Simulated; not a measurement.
# AuBr, PBE: a self-consistent calculation at fixed positions

Program: an electronic-structure code (development build), plane waves with its own PAW datasets. The cell is a known structure type with other elements put in, then strained and with its atoms displaced. It was generated, and needn't be a real material.

## Input

Lengths are in Å, energies in eV and positions fractional. Keys for the starting density, mixing and convergence are left out.

```yaml
crystal:
  lattice:
    - [0.004824, 2.864253, 3.028886]
    - [2.840806, 0.080777, 2.952933]
    - [2.885299, 2.832793, 0.036284]
  atoms:
    - { symbol: Au, position: [0.475892, 0.512717, 0.506289] }
    - { symbol: Br, position: [0.963528, 0.978692, 0.915621] }
kpoints:
  mp_grid: { grid: [5, 6, 5], shift: [0.0, 0.5, 0.5] }
magnetization:
  spin_polarized: false
scf:
  occupations: { method: fermi_dirac }
  lower_state_search: "off"
hamiltonian:
  pseudopotentials: { kind: paw }
  xc: pbe
basis:
  ecutwfc: 420
```

## Result

- Free energy: -15931.9014 eV per cell, -7965.9507 eV per atom (its zero depends on the PAW datasets)
- Energy extrapolated to zero smearing: -15931.8951 eV per cell
- Valence electrons: 26
- k-points at the start of the run: 75
- Spin: not polarised

Electrons near each atom are the smooth valence density's integral over a sphere (radii in Å: Au 1.40, Br 1.40). The spheres may overlap, only waves up to 11 Å⁻¹ are summed, and the values aren't ionic charges.

| Atom | Electrons |
|---|---|
| Au 1 | 17.76 |
| Br 2 | 6.13 |

Long-wave Fourier components of the smooth valence density, as its integral over the cell times exp(-iG·r), in electrons:

| h k l | d, Å | Re | Im |
|---|---|---|---|
| 1 1 1 | 3.371 | -10.7 | 2.25 |
| 1 0 0 | 3.360 | -9.39 | -1.17 |
| 0 0 1 | 3.314 | -9.85 | 2.20 |
| 0 1 0 | 3.246 | -9.29 | 1.42 |
| 1 1 0 | 2.971 | 14.1 | 1.79 |
| 0 1 1 | 2.860 | 13.2 | 0.19 |
| 1 0 1 | 2.806 | 12.8 | 2.89 |
| 2 1 1 | 2.081 | 7.88 | 2.21 |
| 1 0 -1 | 2.075 | 8.32 | 1.18 |
| 1 2 1 | 2.046 | 7.83 | 0.35 |
| 1 1 2 | 2.021 | 7.39 | 0.72 |
| 0 1 -1 | 2.001 | 7.83 | -0.57 |
| 1 -1 0 | 1.986 | 7.65 | 1.70 |
| 2 1 0 | 1.799 | -5.43 | -1.11 |

This state isn't known to be the ground state.
